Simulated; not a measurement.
# F6AsK, r2SCAN +U: a self-consistent calculation at fixed positions

Program: an electronic-structure code (development build), plane waves with its own PAW datasets. The cell is strained, with displaced atoms. It was generated, and needn't be a real material.

## Input

Lengths are in Å, energies in eV and positions fractional. Keys for the starting density, mixing and convergence are left out.

```yaml
crystal:
  lattice:
    - [3.608667, 2.115566, 2.393031]
    - [-3.591447, 2.0963, 2.383739]
    - [-0.008076, -4.137361, 2.322818]
  atoms:
    - { symbol: F, position: [0.253712, 0.257646, 0.939909] }
    - { symbol: F, position: [0.918115, 0.291932, 0.251539] }
    - { symbol: F, position: [0.272625, 0.913597, 0.268474] }
    - { symbol: F, position: [0.073491, 0.746068, 0.727226] }
    - { symbol: F, position: [0.736945, 0.743262, 0.071157] }
    - { symbol: F, position: [0.72789, 0.070731, 0.727036] }
    - { symbol: As, position: [0.971664, 0.998557, 0.977205] }
    - { symbol: K, position: [0.478194, 0.496219, 0.496765] }
kpoints:
  mp_grid: { grid: [4, 4, 4], shift: [0.5, 0.5, 0.0] }
magnetization:
  spin_polarized: false
scf:
  occupations: { method: gaussian, width: 0.0426 }
  lower_state_search: "off"
hamiltonian:
  pseudopotentials: { kind: paw }
  xc: r2scan
  hubbard:
    projectors: all-electron-ortho-atomic
    sites: [{ species: As, l: p, u_eff: 6.47 }]
basis:
  ecutwfc: 500
```

## Result

- Free energy: -11264.6365 eV per cell, -1408.0796 eV per atom (its zero depends on the PAW datasets)
- Energy extrapolated to zero smearing: -11264.6365 eV per cell
- Valence electrons: 66
- k-points at the start of the run: 32
- Spin: not polarised

Electrons near each atom are the smooth valence density's integral over a sphere (radii in Å: F 0.96, As 1.40, K 1.40). The spheres may overlap, only waves up to 11 Å⁻¹ are summed, and the values aren't ionic charges.

| Atom | Electrons |
|---|---|
| F 1 | 6.78 |
| F 2 | 6.74 |
| F 3 | 6.71 |
| F 4 | 6.80 |
| F 5 | 6.81 |
| F 6 | 6.86 |
| As 7 | 16.84 |
| K 8 | 7.84 |

Eigenvalues of the Hubbard occupation matrices (for one spin):

- As 7 4p: 0.26 0.26 0.27

Long-wave Fourier components of the smooth valence density, as the integral over the cell of the density times exp(-iG·r), in electrons:

| h k l | d, Å | Re | Im |
|---|---|---|---|
| 1 0 0 | 4.721 | 13.8 | 1.34 |
| 0 1 0 | 4.699 | 14.0 | 0.72 |
| 0 0 1 | 4.639 | 14.0 | 0.95 |
| 1 0 -1 | 3.611 | 16.7 | 0.77 |
| 1 -1 0 | 3.600 | 14.1 | 2.11 |
| 0 1 -1 | 3.595 | 15.8 | -3.96 |
| 1 1 0 | 3.114 | 11.3 | 2.17 |
| 1 0 1 | 3.072 | 12.0 | 4.14 |
| 0 1 1 | 3.070 | 11.9 | 2.34 |
| 1 1 -1 | 2.880 | 14.3 | -2.04 |
| 1 -1 -1 | 2.847 | 15.4 | -0.84 |
| 1 -1 1 | 2.841 | 15.0 | 4.47 |
| 1 1 1 | 2.366 | -23.1 | 1.74 |
| 2 0 0 | 2.361 | -1.68 | 3.69 |

This state isn't known to be the ground state.
